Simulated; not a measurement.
# C2O2I2, HSE06: a self-consistent calculation at fixed positions

Program: an electronic-structure code (development build), plane waves with its own PAW datasets. The cell is a known structure type with other elements put in, at an estimated volume. It was generated, and needn't be a real material.

## Input

Lengths are in Å, energies in eV and positions fractional. Keys for the starting density, mixing and convergence are left out.

```yaml
crystal:
  lattice:
    - [3.645114, 0.0, 0.0]
    - [0.0, 3.645114, 0.0]
    - [0.0, 0.0, 8.173405]
  atoms:
    - { symbol: C, position: [0.0, 0.5, 0.131] }
    - { symbol: C, position: [0.5, 0.0, 0.869] }
    - { symbol: O, position: [0.0, 0.0, 0.0] }
    - { symbol: O, position: [0.5, 0.5, 0.0] }
    - { symbol: I, position: [0.0, 0.5, 0.672] }
    - { symbol: I, position: [0.5, 0.0, 0.328] }
kpoints:
  mp_grid: { grid: [3, 3, 2], shift: [0, 0, 0] }
magnetization:
  spin_polarized: false
scf:
  occupations: { method: fermi_dirac }
hamiltonian:
  pseudopotentials: { kind: paw }
  xc: hse06
basis:
  ecutwfc: 420
```

## Result

The hybrid ran on the mesh above. Its free energy and density were then corrected to a 5×5×3 mesh, by adding the change that a PBE run showed between the two meshes.

- Free energy: -16651.5170 eV per cell, -2775.2528 eV per atom (its zero depends on the PAW datasets)
- Valence electrons: 54
- k-points at the start of the run: 6
- Spin: not polarised

Electrons near each atom are the smooth valence density's integral over a sphere (radii in Å: C 1.06, O 0.95, I 1.40). The spheres may overlap, only waves up to 11 Å⁻¹ are summed, and the values aren't ionic charges.

| Atom | Electrons |
|---|---|
| C 1 | 2.84 |
| C 2 | 2.84 |
| O 3 | 5.34 |
| O 4 | 5.34 |
| I 5 | 14.86 |
| I 6 | 14.86 |

Long-wave Fourier components of the smooth valence density, as its integral over the cell times exp(-iG·r), in electrons:

| h k l | d, Å | Re | Im |
|---|---|---|---|
| 0 0 1 | 8.173 | 1.77 | 0.00 |
| 0 0 2 | 4.087 | -4.13 | 0.00 |
| 0 1 1 | 3.329 | 0.00 | -15.9 |
| 0 1 -1 | 3.329 | 0.00 | 15.9 |
| 1 0 1 | 3.329 | 0.00 | 15.9 |
| 1 0 -1 | 3.329 | 0.00 | -15.9 |
| 0 0 3 | 2.724 | 23.4 | 0.00 |
| 0 1 2 | 2.720 | 0.00 | 18.7 |
| 0 1 -2 | 2.720 | 0.00 | -18.7 |
| 1 0 2 | 2.720 | 0.00 | -18.7 |
| 1 0 -2 | 2.720 | 0.00 | 18.7 |
| 1 1 0 | 2.578 | -12.9 | 0.00 |
| 1 -1 0 | 2.578 | -12.9 | 0.00 |
| 1 1 1 | 2.458 | 13.3 | 0.00 |

This state isn't known to be the ground state.
